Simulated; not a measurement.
# B12, r2SCAN: a self-consistent calculation at fixed positions

Program: an electronic-structure code (development build), plane waves with its own PAW datasets. The cell matches entry 9011036 of the Crystallography Open Database, at 0.986 times its volume per atom.

## Input

Lengths are in Å, energies in eV and positions fractional. Keys for the starting density, mixing and convergence are left out.

```yaml
crystal:
  lattice:
    - [4.884589, 0.0, 0.0]
    - [-2.442295, 4.230186, 0.0]
    - [-2.442295, 1.410062, 4.169019]
  atoms:
    - { symbol: B, position: [0.0104, 0.9896, 0.6781] }
    - { symbol: B, position: [0.0104, 0.3427, 0.6781] }
    - { symbol: B, position: [0.6573, 0.9896, 0.6781] }
    - { symbol: B, position: [0.9896, 0.0104, 0.3219] }
    - { symbol: B, position: [0.3427, 0.0104, 0.3219] }
    - { symbol: B, position: [0.9896, 0.6573, 0.3219] }
    - { symbol: B, position: [0.2206, 0.7794, 0.0735] }
    - { symbol: B, position: [0.2206, 0.3677, 0.0735] }
    - { symbol: B, position: [0.6323, 0.7794, 0.0735] }
    - { symbol: B, position: [0.7794, 0.2206, 0.9265] }
    - { symbol: B, position: [0.3677, 0.2206, 0.9265] }
    - { symbol: B, position: [0.7794, 0.6323, 0.9265] }
kpoints:
  mp_grid: { grid: [5, 5, 4], shift: [0.5, 0.5, 0.0] }
magnetization:
  spin_polarized: false
scf:
  occupations: { method: fermi_dirac }
  lower_state_search: "off"
hamiltonian:
  pseudopotentials: { kind: paw }
  xc: r2scan
basis:
  ecutwfc: 500
```

## Result

- Free energy: -1878.5937 eV per cell, -156.5495 eV per atom (its zero depends on the PAW datasets)
- Energy extrapolated to zero smearing: -1878.5937 eV per cell
- Valence electrons: 36
- k-points at the start of the run: 33
- Spin: not polarised

Electrons near each atom are the smooth valence density's integral over a sphere (radii in Å: B 1.15). The spheres may overlap, only waves up to 11 Å⁻¹ are summed, and the values aren't ionic charges.

| Atom | Electrons |
|---|---|
| B 1 | 3.74 |
| B 2 | 3.74 |
| B 3 | 3.74 |
| B 4 | 3.74 |
| B 5 | 3.74 |
| B 6 | 3.74 |
| B 7 | 3.48 |
| B 8 | 3.48 |
| B 9 | 3.48 |
| B 10 | 3.48 |
| B 11 | 3.48 |
| B 12 | 3.48 |

Long-wave Fourier components of the smooth valence density, as its integral over the cell times exp(-iG·r), in electrons:

| h k l | d, Å | Re | Im |
|---|---|---|---|
| 0 0 1 | 4.169 | 5.12 | 0.00 |
| 0 1 0 | 4.007 | 4.66 | 0.00 |
| 1 0 0 | 4.007 | 4.66 | 0.00 |
| 1 -1 -1 | 4.007 | 4.66 | 0.00 |
| 1 -1 0 | 3.504 | 0.92 | 0.00 |
| 0 1 1 | 3.504 | 0.92 | 0.00 |
| 1 0 -1 | 3.504 | 0.92 | 0.00 |
| 0 1 -1 | 2.514 | -4.22 | 0.00 |
| 1 0 1 | 2.514 | -4.22 | 0.00 |
| 1 -1 -2 | 2.514 | -4.22 | 0.00 |
| 1 1 0 | 2.442 | -1.93 | 0.00 |
| 1 -2 -1 | 2.442 | -1.93 | 0.00 |
| 2 -1 -1 | 2.442 | -1.93 | 0.00 |
| 1 -1 1 | 2.153 | -1.05 | 0.00 |

This state isn't known to be the ground state.
